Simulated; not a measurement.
# Br2K2F8, LDA: a self-consistent calculation at fixed positions

Program: an electronic-structure code (development build), plane waves with its own PAW datasets. The cell is disordered. It was generated, and needn't be a real material.

## Input

Lengths are in Å, energies in eV and positions fractional. Keys for the starting density, mixing and convergence are left out.

```yaml
crystal:
  lattice:
    - [5.780592, 1.123864, -0.213382]
    - [-0.041754, 5.677076, 0.764352]
    - [0.6098, 0.4472, 6.553931]
  atoms:
    - { symbol: Br, position: [0.362084, 0.02358, 0.49616] }
    - { symbol: Br, position: [0.545455, 0.970702, 0.883732] }
    - { symbol: K, position: [0.64104, 0.395027, 0.141393] }
    - { symbol: K, position: [0.921969, 0.620428, 0.587436] }
    - { symbol: F, position: [0.396881, 0.573596, 0.729933] }
    - { symbol: F, position: [0.568403, 0.309214, 0.620535] }
    - { symbol: F, position: [0.045856, 0.040622, 0.293351] }
    - { symbol: F, position: [0.0623, 0.013245, 0.75077] }
    - { symbol: F, position: [0.85614, 0.145312, 0.530698] }
    - { symbol: F, position: [0.141476, 0.417316, 0.223986] }
    - { symbol: F, position: [0.141339, 0.198772, 0.027092] }
    - { symbol: F, position: [0.32848, 0.877186, 0.192963] }
kpoints:
  mp_grid: { grid: [3, 3, 3], shift: [0.5, 0.0, 0.0] }
magnetization:
  spin_polarized: false
scf:
  occupations: { method: fermi_dirac }
  lower_state_search: "off"
hamiltonian:
  pseudopotentials: { kind: paw }
  xc: lda
basis:
  ecutwfc: 420
```

## Result

- Free energy: -14713.7908 eV per cell, -1226.1492 eV per atom (its zero depends on the PAW datasets)
- Energy extrapolated to zero smearing: -14713.5710 eV per cell
- Valence electrons: 88
- k-points at the start of the run: 14
- Spin: not polarised

Electrons near each atom are the smooth valence density's integral over a sphere (radii in Å: Br 1.40, K 1.40, F 0.96). The spheres may overlap, only waves up to 11 Å⁻¹ are summed, and the values aren't ionic charges.

| Atom | Electrons |
|---|---|
| Br 1 | 5.65 |
| Br 2 | 5.75 |
| K 3 | 7.79 |
| K 4 | 7.78 |
| F 5 | 6.48 |
| F 6 | 6.48 |
| F 7 | 6.47 |
| F 8 | 6.46 |
| F 9 | 6.47 |
| F 10 | 6.48 |
| F 11 | 6.42 |
| F 12 | 6.49 |

Long-wave Fourier components of the smooth valence density, as its integral over the cell times exp(-iG·r), in electrons:

| h k l | d, Å | Re | Im |
|---|---|---|---|
| 0 0 1 | 6.462 | -6.97 | 0.54 |
| 1 0 0 | 5.796 | 3.70 | -10.0 |
| 0 1 0 | 5.535 | 8.80 | -14.6 |
| 0 1 1 | 4.666 | -5.76 | -1.42 |
| 1 0 1 | 4.389 | -12.6 | -14.9 |
| 1 1 0 | 4.386 | 12.6 | -11.6 |
| 1 0 -1 | 4.245 | 2.69 | -2.04 |
| 1 1 1 | 3.969 | -16.3 | -3.60 |
| 0 1 -1 | 3.856 | 4.01 | 0.25 |
| 1 -1 0 | 3.705 | 4.30 | -3.37 |
| 1 -1 -1 | 3.372 | 3.12 | 0.93 |
| 1 1 -1 | 3.364 | 3.88 | -13.0 |
| 0 0 2 | 3.231 | -9.78 | -20.1 |
| 1 -1 1 | 3.077 | 5.02 | 8.91 |

This state isn't known to be the ground state.
